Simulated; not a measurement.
# C2H4, r2SCAN: a self-consistent calculation at fixed positions

Program: an electronic-structure code (development build), plane waves with its own PAW datasets. The system is an isolated atom, molecule or cluster in a periodic box.

## Input

Lengths are in Å, energies in eV and positions fractional. Keys for the starting density, mixing and convergence are left out.

```yaml
crystal:
  lattice:
    - [14.638249, 0.0, 0.0]
    - [0.0, 13.42067, 0.0]
    - [0.0, 0.0, 14.212774]
  atoms:
    - { symbol: C, position: [0.460469711, 0.510778934, 0.47182928] }
    - { symbol: C, position: [0.534505628, 0.493909799, 0.522360791] }
    - { symbol: H, position: [0.4633972, 0.557673726, 0.41767461] }
    - { symbol: H, position: [0.405534495, 0.449985748, 0.489327415] }
    - { symbol: H, position: [0.53876745, 0.442326274, 0.58232539] }
    - { symbol: H, position: [0.594465505, 0.537512229, 0.511428625] }
kpoints:
  mp_grid: { grid: [1, 1, 1], shift: [0.0, 0.0, 0.0] }
magnetization:
  spin_polarized: false
scf:
  occupations: { method: fermi_dirac, width: 0.0221 }
  lower_state_search: "off"
hamiltonian:
  pseudopotentials: { kind: paw }
  xc: r2scan
basis:
  ecutwfc: 500
```

## Result

- Free energy: -566.4993 eV per cell, -94.4166 eV per atom (its zero depends on the PAW datasets)
- Energy extrapolated to zero smearing: -566.4993 eV per cell
- Valence electrons: 12
- k-points at the start of the run: 1
- Spin: not polarised

Electrons near each atom are the smooth valence density's integral over a sphere (radii in Å: C 1.06, H 0.66). The spheres may overlap, only waves up to 11 Å⁻¹ are summed, and the values aren't ionic charges.

| Atom | Electrons |
|---|---|
| C 1 | 4.62 |
| C 2 | 4.61 |
| H 3 | 1.00 |
| H 4 | 0.78 |
| H 5 | 0.86 |
| H 6 | 0.91 |

Long-wave Fourier components of the smooth valence density, as its integral over the cell times exp(-iG·r), in electrons:

| h k l | d, Å | Re | Im |
|---|---|---|---|
| 1 0 0 | 14.638 | -11.2 | -0.12 |
| 0 0 1 | 14.213 | -11.4 | -0.13 |
| 0 1 0 | 13.421 | -11.5 | 0.05 |
| 1 0 1 | 10.197 | 10.0 | 0.23 |
| 1 0 -1 | 10.197 | 11.1 | -0.01 |
| 1 1 0 | 9.892 | 10.7 | 0.05 |
| 1 -1 0 | 9.892 | 10.7 | 0.16 |
| 0 1 1 | 9.758 | 11.2 | 0.09 |
| 0 1 -1 | 9.758 | 10.6 | -0.17 |
| 1 1 1 | 8.119 | -9.86 | -0.17 |
| 1 1 -1 | 8.119 | -10.3 | 0.07 |
| 1 -1 1 | 8.119 | -9.32 | -0.26 |
| 1 -1 -1 | 8.119 | -11.0 | -0.03 |
| 2 0 0 | 7.319 | 8.90 | 0.19 |

This state isn't known to be the ground state.
